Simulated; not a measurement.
# TlCs2F6Bi, PBE: a self-consistent calculation at fixed positions

Program: an electronic-structure code (development build), plane waves with its own PAW datasets. The cell is a slab in vacuum. It was generated, and needn't be a real material.

## Input

Lengths are in Å, energies in eV and positions fractional. Keys for the starting density, mixing and convergence are left out.

```yaml
crystal:
  lattice:
    - [6.79171, 0.0, 0.0]
    - [3.326023, -5.858491, 0.0]
    - [0.0, 0.0, 21.36253874]
  atoms:
    - { symbol: Tl, position: [0.535958, 0.537221, 0.39789278] }
    - { symbol: Cs, position: [0.514718, 0.55531, 0.60210722] }
    - { symbol: Cs, position: [0.850211, 0.890919, 0.465222] }
    - { symbol: F, position: [0.032545, 0.514918, 0.59586109] }
    - { symbol: F, position: [0.350117, 0.380732, 0.47180857] }
    - { symbol: F, position: [0.352216, 0.906714, 0.47237718] }
    - { symbol: F, position: [0.020838, 0.072237, 0.60154146] }
    - { symbol: F, position: [0.479325, 0.068403, 0.59570331] }
    - { symbol: F, position: [0.880101, 0.357349, 0.47084052] }
    - { symbol: Bi, position: [0.179965, 0.217096, 0.53409426] }
kpoints:
  mp_grid: { grid: [3, 3, 1], shift: [0.5, 0.0, 0.0] }
magnetization:
  spin_polarized: false
scf:
  occupations: { method: gaussian, width: 0.1708 }
  lower_state_search: "off"
hamiltonian:
  pseudopotentials: { kind: paw }
  xc: pbe
efield:
  axis: 3
  dipole_correction: true
basis:
  ecutwfc: 420
```

## Result

- Free energy: -40038.8198 eV per cell, -4003.8820 eV per atom (its zero depends on the PAW datasets)
- Energy extrapolated to zero smearing: -40038.8198 eV per cell
- Valence electrons: 88
- k-points at the start of the run: 5
- Spin: not polarised

Electrons near each atom are the smooth valence density's integral over a sphere (radii in Å: Tl 1.40, Cs 1.40, F 0.96, Bi 1.40). The spheres may overlap, only waves up to 11 Å⁻¹ are summed, and the values aren't ionic charges.

| Atom | Electrons |
|---|---|
| Tl 1 | 11.11 |
| Cs 2 | 6.67 |
| Cs 3 | 6.66 |
| F 4 | 6.66 |
| F 5 | 6.65 |
| F 6 | 6.67 |
| F 7 | 6.63 |
| F 8 | 6.65 |
| F 9 | 6.68 |
| Bi 10 | 12.67 |

Long-wave Fourier components of the smooth valence density, as its integral over the cell times exp(-iG·r), in electrons:

| h k l | d, Å | Re | Im |
|---|---|---|---|
| 0 0 1 | 21.363 | -78.0 | 7.37 |
| 0 0 2 | 10.681 | 52.3 | -11.0 |
| 0 0 3 | 7.121 | -21.6 | 8.83 |
| 1 0 0 | 5.906 | -4.29 | -12.1 |
| 0 1 0 | 5.859 | -6.90 | -14.4 |
| 1 1 0 | 5.846 | -2.62 | -14.8 |
| 1 0 1 | 5.693 | 7.54 | 19.1 |
| 1 0 -1 | 5.693 | -2.74 | 4.69 |
| 0 1 1 | 5.650 | 10.2 | 20.1 |
| 0 1 -1 | 5.650 | -0.54 | 7.89 |
| 1 1 1 | 5.638 | 4.62 | 5.02 |
| 1 1 -1 | 5.638 | 3.91 | 21.1 |
| 0 0 4 | 5.341 | -2.70 | -1.37 |
| 1 0 2 | 5.169 | -6.64 | -22.7 |

This state isn't known to be the ground state.
